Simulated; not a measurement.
# Pt4Sb4Te4, PBE: a self-consistent calculation at fixed positions

Program: an electronic-structure code (development build), plane waves with its own PAW datasets. The cell is a known structure type with other elements put in, then strained and with its atoms displaced. It was generated, and needn't be a real material.

## Input

Lengths are in Å, energies in eV and positions fractional. Keys for the starting density, mixing and convergence are left out.

```yaml
crystal:
  lattice:
    - [7.392859, -0.015829, 0.033166]
    - [-0.015829, 7.316875, -0.031861]
    - [0.033166, -0.031861, 7.476576]
  atoms:
    - { symbol: Pt, position: [0.99732, 0.002354, 0.016482] }
    - { symbol: Pt, position: [0.490232, 0.007213, 0.499648] }
    - { symbol: Pt, position: [0.50246, 0.498881, 0.999669] }
    - { symbol: Pt, position: [0.011667, 0.499032, 0.501869] }
    - { symbol: Sb, position: [0.379914, 0.3783, 0.379318] }
    - { symbol: Sb, position: [0.118503, 0.608224, 0.870556] }
    - { symbol: Sb, position: [0.868745, 0.127648, 0.627032] }
    - { symbol: Sb, position: [0.618238, 0.867266, 0.121267] }
    - { symbol: Te, position: [0.613235, 0.632794, 0.627112] }
    - { symbol: Te, position: [0.883354, 0.398412, 0.123414] }
    - { symbol: Te, position: [0.119399, 0.881425, 0.379839] }
    - { symbol: Te, position: [0.388807, 0.125079, 0.877692] }
kpoints:
  mp_grid: { grid: [3, 3, 3], shift: [0.5, 0.5, 0.5] }
magnetization:
  spin_polarized: false
scf:
  occupations: { method: fermi_dirac }
  lower_state_search: "off"
hamiltonian:
  pseudopotentials: { kind: paw }
  xc: pbe
basis:
  ecutwfc: 420
```

## Result

- Free energy: -103948.0392 eV per cell, -8662.3366 eV per atom (its zero depends on the PAW datasets)
- Energy extrapolated to zero smearing: -103947.8923 eV per cell
- Valence electrons: 196
- k-points at the start of the run: 14
- Spin: not polarised

Electrons near each atom are the smooth valence density's integral over a sphere (radii in Å: Pt 1.40, Sb 1.40, Te 1.40). The spheres may overlap, only waves up to 11 Å⁻¹ are summed, and the values aren't ionic charges.

| Atom | Electrons |
|---|---|
| Pt 1 | 16.57 |
| Pt 2 | 16.62 |
| Pt 3 | 16.62 |
| Pt 4 | 16.62 |
| Sb 5 | 12.78 |
| Sb 6 | 12.79 |
| Sb 7 | 12.76 |
| Sb 8 | 12.78 |
| Te 9 | 13.87 |
| Te 10 | 13.89 |
| Te 11 | 13.88 |
| Te 12 | 13.88 |

Long-wave Fourier components of the smooth valence density, as its integral over the cell times exp(-iG·r), in electrons:

| h k l | d, Å | Re | Im |
|---|---|---|---|
| 0 0 1 | 7.476 | -0.16 | -0.26 |
| 1 0 0 | 7.393 | -1.38 | -1.08 |
| 0 1 0 | 7.317 | -2.24 | -0.10 |
| 1 0 1 | 5.280 | -0.71 | -0.67 |
| 0 1 -1 | 5.252 | -3.10 | 0.43 |
| 1 0 -1 | 5.233 | 0.63 | 7.38 |
| 1 -1 0 | 5.211 | -0.63 | -0.91 |
| 0 1 1 | 5.207 | -0.67 | -2.25 |
| 1 1 0 | 5.189 | -3.24 | -0.70 |
| 1 -1 1 | 4.300 | 19.5 | -2.59 |
| 1 1 1 | 4.263 | 17.4 | -3.51 |
| 1 1 -1 | 4.263 | 20.7 | 0.65 |
| 1 -1 -1 | 4.251 | 24.5 | 1.90 |
| 0 0 2 | 3.738 | 52.4 | -2.91 |

This state isn't known to be the ground state.
